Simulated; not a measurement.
# DyS2Rb, r2SCAN: a self-consistent calculation at fixed positions

Program: an electronic-structure code (development build), plane waves with its own PAW datasets. The cell is a known structure type with other elements put in, then strained and with its atoms displaced. It was generated, and needn't be a real material.

## Input

Lengths are in Å, energies in eV and positions fractional. Keys for the starting density, mixing and convergence are left out.

```yaml
crystal:
  lattice:
    - [1.972633, 3.42429, -0.012262]
    - [-1.971068, 3.423386, -0.010967]
    - [-1.973984, 1.116023, 7.301576]
  atoms:
    - { symbol: Dy, position: [0.473793, 0.047468, 0.515755] }
    - { symbol: S, position: [0.21591, 0.570793, 0.690838] }
    - { symbol: S, position: [0.770817, 0.427931, 0.315602] }
    - { symbol: Rb, position: [0.946787, 0.008152, 0.037301] }
kpoints:
  mp_grid: { grid: [5, 6, 3], shift: [0.5, 0.0, 0.5] }
magnetization:
  spin_polarized: false
scf:
  occupations: { method: fermi_dirac }
  lower_state_search: standard
hamiltonian:
  pseudopotentials: { kind: paw }
  xc: r2scan
basis:
  ecutwfc: 500
```

## Result

- Free energy: -15710.6285 eV per cell, -3927.6571 eV per atom (its zero depends on the PAW datasets)
- Energy extrapolated to zero smearing: -15710.5058 eV per cell
- Valence electrons: 41
- k-points at the start of the run: 46
- Spin: not polarised

Electrons near each atom are the smooth valence density's integral over a sphere (radii in Å: Dy 1.40, S 1.32, Rb 1.40). The spheres may overlap, only waves up to 11 Å⁻¹ are summed, and the values aren't ionic charges.

| Atom | Electrons |
|---|---|
| Dy 1 | 17.94 |
| S 2 | 5.51 |
| S 3 | 5.51 |
| Rb 4 | 7.53 |

Long-wave Fourier components of the smooth valence density, as the integral over the cell of the density times exp(-iG·r), in electrons:

| h k l | d, Å | Re | Im |
|---|---|---|---|
| 0 0 1 | 7.305 | -14.7 | 0.09 |
| 0 0 2 | 3.652 | 13.4 | -4.91 |
| 1 1 0 | 3.386 | -7.02 | 3.24 |
| 1 0 0 | 3.375 | -7.71 | -0.59 |
| 0 1 1 | 3.374 | -8.26 | 3.93 |
| 1 0 -1 | 3.267 | 10.7 | 5.59 |
| 0 1 0 | 3.264 | 11.7 | -4.20 |
| 1 1 1 | 3.262 | 11.4 | -3.00 |
| 1 1 -1 | 2.912 | 19.9 | 1.82 |
| 0 1 2 | 2.896 | 19.1 | -7.96 |
| 1 0 1 | 2.895 | 20.5 | 1.31 |
| 1 0 -2 | 2.700 | -5.84 | -1.37 |
| 0 1 -1 | 2.698 | -4.60 | 3.05 |
| 1 1 2 | 2.689 | -5.33 | 3.18 |

This state isn't known to be the ground state. Spin polarisation was switched off, and a magnetic state may lie much lower.
